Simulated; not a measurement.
# S7Tl4Au2P2, r2SCAN: a self-consistent calculation at fixed positions

Program: an electronic-structure code (development build), plane waves with its own PAW datasets. The cell is a crystal's, with a point defect. It was generated, and needn't be a real material.

## Input

Lengths are in Å, energies in eV and positions fractional. Keys for the starting density, mixing and convergence are left out.

```yaml
crystal:
  lattice:
    - [6.550703, -0.16188, 0.166333]
    - [-0.167143, 6.733193, 0.12259]
    - [-0.388193, 0.184037, 9.361044]
  atoms:
    - { symbol: S, position: [0.895597, 0.431372, 0.238577] }
    - { symbol: S, position: [0.169567, 0.927516, 0.805026] }
    - { symbol: S, position: [0.139784, 0.515742, 0.771381] }
    - { symbol: S, position: [0.849657, 0.988483, 0.249735] }
    - { symbol: Tl, position: [0.44589, 0.239593, 0.184884] }
    - { symbol: Tl, position: [0.591022, 0.744674, 0.844061] }
    - { symbol: S, position: [0.287206, 0.261666, 0.500872] }
    - { symbol: S, position: [0.69092, 0.788575, 0.497049] }
    - { symbol: Au, position: [0.002981, 0.493531, 0.011599] }
    - { symbol: Au, position: [0.017521, 0.001302, 0.993714] }
    - { symbol: P, position: [0.291951, 0.253396, 0.71357] }
    - { symbol: P, position: [0.740712, 0.723817, 0.260914] }
    - { symbol: Tl, position: [0.764714, 0.255305, 0.564957] }
    - { symbol: Tl, position: [0.177003, 0.794177, 0.471934] }
    - { symbol: S, position: [0.553562, 0.223293, 0.831423] }
kpoints:
  mp_grid: { grid: [3, 3, 2], shift: [0.0, 0.5, 0.0] }
magnetization:
  spin_polarized: false
scf:
  occupations: { method: fermi_dirac }
  lower_state_search: "off"
hamiltonian:
  pseudopotentials: { kind: paw }
  xc: r2scan
basis:
  ecutwfc: 500
```

## Result

- Free energy: -80022.7937 eV per cell, -5334.8529 eV per atom (its zero depends on the PAW datasets)
- Energy extrapolated to zero smearing: -80022.7890 eV per cell
- Valence electrons: 142
- k-points at the start of the run: 10
- Spin: not polarised

Electrons near each atom are the smooth valence density's integral over a sphere (radii in Å: S 1.32, Tl 1.40, Au 1.40, P 1.39). The spheres may overlap, only waves up to 11 Å⁻¹ are summed, and the values aren't ionic charges.

| Atom | Electrons |
|---|---|
| S 1 | 5.39 |
| S 2 | 5.50 |
| S 3 | 5.36 |
| S 4 | 5.61 |
| Tl 5 | 11.10 |
| Tl 6 | 11.12 |
| S 7 | 5.45 |
| S 8 | 5.22 |
| Au 9 | 17.88 |
| Au 10 | 17.94 |
| P 11 | 5.19 |
| P 12 | 4.96 |
| Tl 13 | 11.16 |
| Tl 14 | 11.13 |
| S 15 | 5.43 |

Long-wave Fourier components of the smooth valence density, as its integral over the cell times exp(-iG·r), in electrons:

| h k l | d, Å | Re | Im |
|---|---|---|---|
| 0 0 1 | 9.363 | 17.8 | 5.29 |
| 0 1 0 | 6.723 | 3.94 | -5.33 |
| 1 0 0 | 6.546 | 23.7 | 1.85 |
| 0 1 1 | 5.562 | -7.34 | -0.09 |
| 1 0 -1 | 5.402 | 14.3 | 4.17 |
| 0 1 -1 | 5.365 | 2.94 | -0.84 |
| 1 0 1 | 5.328 | 26.2 | -5.97 |
| 1 -1 0 | 4.808 | -1.05 | -9.98 |
| 0 0 2 | 4.681 | 20.7 | 3.23 |
| 1 1 0 | 4.581 | -1.98 | 4.81 |
| 1 -1 -1 | 4.345 | 18.3 | 3.30 |
| 1 -1 1 | 4.213 | 0.67 | -0.62 |
| 1 1 1 | 4.140 | -2.87 | 1.32 |
| 1 1 -1 | 4.089 | -20.3 | -7.52 |

This state isn't known to be the ground state.
